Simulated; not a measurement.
# Pr2Mg2Na2, PBE: a self-consistent calculation at fixed positions

Program: an electronic-structure code (development build), plane waves with its own PAW datasets. The cell is a known structure type with other elements put in, at an estimated volume. It was generated, and needn't be a real material.

## Input

Lengths are in Å, energies in eV and positions fractional. Keys for the starting density, mixing and convergence are left out.

```yaml
crystal:
  lattice:
    - [4.623876, 0.0, 0.0]
    - [0.0, 4.623876, 0.0]
    - [0.0, 0.0, 7.463943]
  atoms:
    - { symbol: Pr, position: [0.25, 0.25, 0.21441] }
    - { symbol: Pr, position: [0.75, 0.75, 0.78559] }
    - { symbol: Mg, position: [0.75, 0.25, 0.0] }
    - { symbol: Mg, position: [0.25, 0.75, 0.0] }
    - { symbol: Na, position: [0.25, 0.25, 0.63048] }
    - { symbol: Na, position: [0.75, 0.75, 0.36952] }
kpoints:
  mp_grid: { grid: [4, 4, 3], shift: [0.5, 0.5, 0.0] }
magnetization:
  spin_polarized: false
scf:
  occupations: { method: fermi_dirac, width: 0.0623 }
  lower_state_search: "off"
hamiltonian:
  pseudopotentials: { kind: paw }
  xc: pbe
basis:
  ecutwfc: 420
```

## Result

- Free energy: -20683.3495 eV per cell, -3447.2249 eV per atom (its zero depends on the PAW datasets)
- Energy extrapolated to zero smearing: -20683.0900 eV per cell
- Valence electrons: 64
- k-points at the start of the run: 6
- Spin: not polarised

Electrons near each atom are the smooth valence density's integral over a sphere (radii in Å: Pr 1.40, Mg 1.40, Na 1.40). The spheres may overlap, only waves up to 11 Å⁻¹ are summed, and the values aren't ionic charges.

| Atom | Electrons |
|---|---|
| Pr 1 | 10.57 |
| Pr 2 | 10.57 |
| Mg 3 | 9.27 |
| Mg 4 | 9.27 |
| Na 5 | 8.35 |
| Na 6 | 8.35 |

Long-wave Fourier components of the smooth valence density, as its integral over the cell times exp(-iG·r), in electrons:

| h k l | d, Å | Re | Im |
|---|---|---|---|
| 0 0 1 | 7.464 | 12.2 | 0.00 |
| 0 1 1 | 3.931 | -4.05 | 0.00 |
| 0 1 -1 | 3.931 | 4.05 | 0.00 |
| 1 0 1 | 3.931 | -4.05 | 0.00 |
| 1 0 -1 | 3.931 | 4.05 | 0.00 |
| 0 0 2 | 3.732 | 1.70 | 0.00 |
| 1 1 0 | 3.270 | -11.3 | 0.00 |
| 1 -1 0 | 3.270 | 11.3 | 0.00 |
| 1 1 1 | 2.995 | 20.5 | 0.00 |
| 1 1 -1 | 2.995 | 20.5 | 0.00 |
| 1 -1 1 | 2.995 | -20.5 | 0.00 |
| 1 -1 -1 | 2.995 | -20.5 | 0.00 |
| 0 1 2 | 2.904 | -17.7 | 0.00 |
| 0 1 -2 | 2.904 | 17.7 | 0.00 |

This state isn't known to be the ground state.
